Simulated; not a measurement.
# ReF6YLa2, PBE: a self-consistent calculation at fixed positions

Program: an electronic-structure code (development build), plane waves with its own PAW datasets. The cell is a known structure type with other elements put in, at an estimated volume. It was generated, and needn't be a real material.

## Input

Lengths are in Å, energies in eV and positions fractional. Keys for the starting density, mixing and convergence are left out.

```yaml
crystal:
  lattice:
    - [0.0, 4.255705, 4.255705]
    - [4.255705, 0.0, 4.255705]
    - [4.255705, 4.255705, 0.0]
  atoms:
    - { symbol: Re, position: [0.0, 0.0, 0.0] }
    - { symbol: F, position: [0.75, 0.25, 0.25] }
    - { symbol: F, position: [0.25, 0.75, 0.25] }
    - { symbol: F, position: [0.25, 0.75, 0.75] }
    - { symbol: F, position: [0.75, 0.25, 0.75] }
    - { symbol: F, position: [0.25, 0.25, 0.75] }
    - { symbol: F, position: [0.75, 0.75, 0.25] }
    - { symbol: "Y", position: [0.5, 0.5, 0.5] }
    - { symbol: La, position: [0.25, 0.25, 0.25] }
    - { symbol: La, position: [0.75, 0.75, 0.75] }
kpoints:
  mp_grid: { grid: [4, 4, 4], shift: [0.0, 0.0, 0.0] }
magnetization:
  spin_polarized: false
scf:
  occupations: { method: fermi_dirac, width: 0.1095 }
  lower_state_search: "off"
hamiltonian:
  pseudopotentials: { kind: paw }
  xc: pbe
basis:
  ecutwfc: 420
```

## Result

- Free energy: -32067.5567 eV per cell, -3206.7557 eV per atom (its zero depends on the PAW datasets)
- Energy extrapolated to zero smearing: -32067.3349 eV per cell
- Valence electrons: 90
- k-points at the start of the run: 8
- Spin: not polarised

Electrons near each atom are the smooth valence density's integral over a sphere (radii in Å: Re 1.40, F 0.96, Y 1.40, La 1.40). The spheres may overlap, only waves up to 11 Å⁻¹ are summed, and the values aren't ionic charges.

| Atom | Electrons |
|---|---|
| Re 1 | 13.74 |
| F 2 | 6.74 |
| F 3 | 6.74 |
| F 4 | 6.74 |
| F 5 | 6.74 |
| F 6 | 6.74 |
| F 7 | 6.74 |
| Y 8 | 9.39 |
| La 9 | 8.26 |
| La 10 | 8.26 |

Long-wave Fourier components of the smooth valence density, as its integral over the cell times exp(-iG·r), in electrons:

| h k l | d, Å | Re | Im |
|---|---|---|---|
| 0 0 1 | 4.914 | 3.90 | 0.00 |
| 0 1 0 | 4.914 | 3.90 | 0.00 |
| 1 0 0 | 4.914 | 3.90 | 0.00 |
| 1 1 1 | 4.914 | 3.90 | 0.00 |
| 0 1 1 | 4.256 | 17.8 | 0.00 |
| 1 0 1 | 4.256 | 17.8 | 0.00 |
| 1 1 0 | 4.256 | 17.8 | 0.00 |
| 0 1 -1 | 3.009 | 10.8 | 0.00 |
| 1 0 -1 | 3.009 | 10.8 | 0.00 |
| 1 1 2 | 3.009 | 10.8 | 0.00 |
| 1 2 1 | 3.009 | 10.8 | 0.00 |
| 1 -1 0 | 3.009 | 10.8 | 0.00 |
| 2 1 1 | 3.009 | 10.8 | 0.00 |
| 0 1 2 | 2.566 | 2.48 | 0.00 |

This state isn't known to be the ground state.
